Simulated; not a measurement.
# Si8La4, r2SCAN: a self-consistent calculation at fixed positions

Program: an electronic-structure code (development build), plane waves with its own PAW datasets. The cell is a slab in vacuum. It was generated, and needn't be a real material.

## Input

Lengths are in Å, energies in eV and positions fractional. Keys for the starting density, mixing and convergence are left out.

```yaml
crystal:
  lattice:
    - [7.524066, 0.0, 0.0]
    - [1.201049, 3.996703, 0.0]
    - [0.0, 0.0, 20.316188]
  atoms:
    - { symbol: Si, position: [0.304625, 0.303639, 0.143544] }
    - { symbol: Si, position: [0.463892, 0.219639, 0.328798] }
    - { symbol: Si, position: [0.826268, 0.062399, 0.172932] }
    - { symbol: Si, position: [0.002263, 0.995653, 0.36476] }
    - { symbol: Si, position: [0.374264, 0.362468, 0.012021] }
    - { symbol: Si, position: [0.52105, 0.219787, 0.204148] }
    - { symbol: Si, position: [0.949522, 0.579955, 0.16579] }
    - { symbol: Si, position: [0.093837, 0.450045, 0.361724] }
    - { symbol: La, position: [0.027426, 0.014867, 0.046648] }
    - { symbol: La, position: [0.203292, 0.835318, 0.246918] }
    - { symbol: La, position: [0.581717, 0.725223, 0.103637] }
    - { symbol: La, position: [0.743343, 0.591299, 0.293683] }
kpoints:
  mp_grid: { grid: [3, 5, 1], shift: [0.0, 0.0, 0.0] }
magnetization:
  spin_polarized: false
scf:
  occupations: { method: fermi_dirac }
  lower_state_search: "off"
hamiltonian:
  pseudopotentials: { kind: paw }
  xc: r2scan
basis:
  ecutwfc: 500
```

## Result

- Free energy: -30170.6813 eV per cell, -2514.2234 eV per atom (its zero depends on the PAW datasets)
- Energy extrapolated to zero smearing: -30170.5941 eV per cell
- Valence electrons: 76
- k-points at the start of the run: 8
- Spin: not polarised

Electrons near each atom are the smooth valence density's integral over a sphere (radii in Å: Si 1.40, La 1.40). The spheres may overlap, only waves up to 11 Å⁻¹ are summed, and the values aren't ionic charges.

| Atom | Electrons |
|---|---|
| Si 1 | 3.75 |
| Si 2 | 3.12 |
| Si 3 | 3.99 |
| Si 4 | 3.60 |
| Si 5 | 2.94 |
| Si 6 | 3.98 |
| Si 7 | 3.83 |
| Si 8 | 3.55 |
| La 9 | 8.16 |
| La 10 | 8.35 |
| La 11 | 8.37 |
| La 12 | 8.31 |

Long-wave Fourier components of the smooth valence density, as its integral over the cell times exp(-iG·r), in electrons:

| h k l | d, Å | Re | Im |
|---|---|---|---|
| 0 0 1 | 20.316 | 20.2 | -53.8 |
| 0 0 2 | 10.158 | -14.7 | -12.3 |
| 1 0 0 | 7.206 | 3.72 | -0.55 |
| 1 0 1 | 6.791 | -0.34 | -2.98 |
| 1 0 -1 | 6.791 | -3.26 | 0.24 |
| 0 0 3 | 6.772 | 7.98 | -2.97 |
| 1 0 2 | 5.877 | 2.69 | 1.84 |
| 1 0 -2 | 5.877 | 0.86 | -6.69 |
| 0 0 4 | 5.079 | 0.09 | -13.2 |
| 1 0 3 | 4.935 | 7.03 | -2.54 |
| 1 0 -3 | 4.935 | 3.39 | -0.05 |
| 1 0 4 | 4.151 | 6.38 | -6.66 |
| 1 0 -4 | 4.151 | -0.83 | -4.51 |
| 0 0 5 | 4.063 | -4.96 | -3.02 |

This state isn't known to be the ground state.
